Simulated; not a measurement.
# AgCrSe2, a composed functional: a self-consistent calculation at fixed positions

Program: an electronic-structure code (development build), plane waves with its own PAW datasets. The cell is strained, with displaced atoms. It was generated, and needn't be a real material.

## Input

Lengths are in Å, energies in eV and positions fractional. Keys for the starting density, mixing and convergence are left out.

```yaml
crystal:
  lattice:
    - [1.913354, 3.23359, 0.106884]
    - [-1.799653, 3.167944, -0.004757]
    - [0.17667, -2.020519, 6.955298]
  atoms:
    - { symbol: Ag, position: [0.152929, 0.097629, 0.440226] }
    - { symbol: Cr, position: [0.963734, 0.041878, 0.007656], spin: 3.0 }
    - { symbol: Se, position: [0.207622, 0.300735, 0.77066] }
    - { symbol: Se, position: [0.730297, 0.718225, 0.164957] }
kpoints:
  mp_grid: { grid: [6, 6, 3], shift: [0, 0, 0] }
magnetization:
  spin_polarized: true
scf:
  occupations: { method: fermi_dirac, width: 0.0572 }
hamiltonian:
  pseudopotentials: { kind: paw }
  xc:
    exchange: pbe
    correlation: pbe
    exx: { coeff: 0.334, omega: 0.213 }
basis:
  ecutwfc: 420
```

## Result

- Free energy: -21914.9405 eV per cell, -5478.7351 eV per atom (its zero depends on the PAW datasets)
- Energy extrapolated to zero smearing: -21914.9403 eV per cell
- Valence electrons: 65
- k-points at the start of the run: 56
- Spin: collinear
- Total spin moment of the cell: about 3.0 μB

Electrons near each atom are the smooth valence density's integral over a sphere (radii in Å: Ag 1.40, Cr 1.40, Se 1.40). The spheres may overlap, only waves up to 11 Å⁻¹ are summed, and the values aren't ionic charges. The spin moments are the program's own, from other spheres that don't overlap.

| Atom | Electrons | Spin moment, μB |
|---|---|---|
| Ag 1 | 18.09 | -0.01 |
| Cr 2 | 13.35 | 2.85 |
| Se 3 | 15.20 | -0.15 |
| Se 4 | 15.41 | -0.07 |

Long-wave Fourier components of the smooth valence density, as its integral over the cell times exp(-iG·r), in electrons:

| h k l | d, Å | Re | Im |
|---|---|---|---|
| 0 0 1 | 6.977 | 5.94 | -4.98 |
| 0 0 2 | 3.489 | 3.02 | 1.16 |
| 1 0 0 | 3.250 | 18.8 | -8.36 |
| 1 1 -1 | 3.147 | 11.2 | 12.4 |
| 0 1 0 | 3.109 | 14.1 | -9.58 |
| 1 1 0 | 3.085 | -12.2 | -16.2 |
| 0 1 -1 | 3.056 | -19.1 | 14.4 |
| 1 0 -1 | 3.050 | -14.2 | 15.2 |
| 1 0 1 | 2.853 | 17.5 | 16.2 |
| 1 1 -2 | 2.692 | 17.9 | -12.7 |
| 0 1 1 | 2.663 | 13.3 | 2.46 |
| 1 1 1 | 2.580 | -4.93 | 6.55 |
| 0 1 -2 | 2.567 | 3.65 | -8.92 |
| 1 0 -2 | 2.489 | -6.34 | -5.50 |

This state isn't known to be the ground state.
